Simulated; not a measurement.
# Sb4Se4U4, PBE: a self-consistent calculation at fixed positions

Program: an electronic-structure code (development build), plane waves with its own PAW datasets. The cell is a known structure type with other elements put in, at an estimated volume. It was generated, and needn't be a real material.

## Input

Lengths are in Å, energies in eV and positions fractional. Keys for the starting density, mixing and convergence are left out.

```yaml
crystal:
  lattice:
    - [4.20202363, 0.0, 0.0]
    - [0.0, 4.20202363, 0.0]
    - [0.0, 0.0, 17.41005567]
  atoms:
    - { symbol: Sb, position: [0.0, 0.0, 0.0], spin: 0.0 }
    - { symbol: Sb, position: [0.0, 0.0, 0.5], spin: 0.0 }
    - { symbol: Sb, position: [0.5, 0.5, 0.0], spin: 0.0 }
    - { symbol: Sb, position: [0.5, 0.5, 0.5], spin: 0.0 }
    - { symbol: Se, position: [0.5, 0.0, 0.32175], spin: 0.0 }
    - { symbol: Se, position: [0.5, 0.0, 0.82175], spin: 0.0 }
    - { symbol: Se, position: [0.0, 0.5, 0.17825], spin: 0.0 }
    - { symbol: Se, position: [0.0, 0.5, 0.67825], spin: 0.0 }
    - { symbol: U, position: [0.5, 0.0, 0.1305], spin: 2.0 }
    - { symbol: U, position: [0.5, 0.0, 0.6305], spin: 2.0 }
    - { symbol: U, position: [0.0, 0.5, 0.3695], spin: 2.0 }
    - { symbol: U, position: [0.0, 0.5, 0.8695], spin: 2.0 }
kpoints:
  mp_grid: { grid: [4, 4, 1], shift: [0.0, 0.0, 0.5] }
magnetization:
  spin_polarized: true
scf:
  occupations: { method: fermi_dirac, width: 0.0271 }
hamiltonian:
  pseudopotentials: { kind: paw }
  xc: pbe
basis:
  ecutwfc: 420
```

## Result

- Free energy: -104184.7884 eV per cell, -8682.0657 eV per atom (its zero depends on the PAW datasets)
- Energy extrapolated to zero smearing: -104184.7707 eV per cell
- Valence electrons: 180
- k-points at the start of the run: 6
- Spin: collinear
- Total spin moment of the cell: about 10.0 μB

Electrons near each atom are the smooth valence density's integral over a sphere (radii in Å: Sb 1.40, Se 1.40, U 1.40). The spheres may overlap, only waves up to 11 Å⁻¹ are summed, and the values aren't ionic charges. The spin moments are the program's own, from other spheres that don't overlap.

| Atom | Electrons | Spin moment, μB |
|---|---|---|
| Sb 1 | 13.36 | -0.03 |
| Sb 2 | 13.36 | -0.03 |
| Sb 3 | 13.36 | -0.03 |
| Sb 4 | 13.36 | -0.03 |
| Se 5 | 15.06 | -0.07 |
| Se 6 | 15.06 | -0.07 |
| Se 7 | 15.06 | -0.07 |
| Se 8 | 15.06 | -0.07 |
| U 9 | 10.88 | 2.32 |
| U 10 | 10.88 | 2.32 |
| U 11 | 10.88 | 2.32 |
| U 12 | 10.88 | 2.32 |

Long-wave Fourier components of the smooth valence density, as the integral over the cell of the density times exp(-iG·r), in electrons:

| h k l | d, Å | Re | Im |
|---|---|---|---|
| 0 0 2 | 8.705 | 14.6 | 0.00 |
| 0 0 4 | 4.353 | -1.13 | 0.00 |
| 0 1 2 | 3.784 | 0.00 | 8.90 |
| 0 1 -2 | 3.784 | 0.00 | -8.90 |
| 1 0 2 | 3.784 | 0.00 | -8.90 |
| 1 0 -2 | 3.784 | 0.00 | 8.90 |
| 0 1 4 | 3.023 | 0.00 | -40.1 |
| 0 1 -4 | 3.023 | 0.00 | 40.1 |
| 1 0 4 | 3.023 | 0.00 | 40.1 |
| 1 0 -4 | 3.023 | 0.00 | -40.1 |
| 1 1 0 | 2.971 | -29.6 | 0.00 |
| 1 -1 0 | 2.971 | -29.6 | 0.00 |
| 0 0 6 | 2.902 | 76.4 | 0.00 |
| 1 1 2 | 2.812 | 60.8 | 0.00 |

This state isn't known to be the ground state. An open f shell has many self-consistent states, and a run often ends in a higher one.
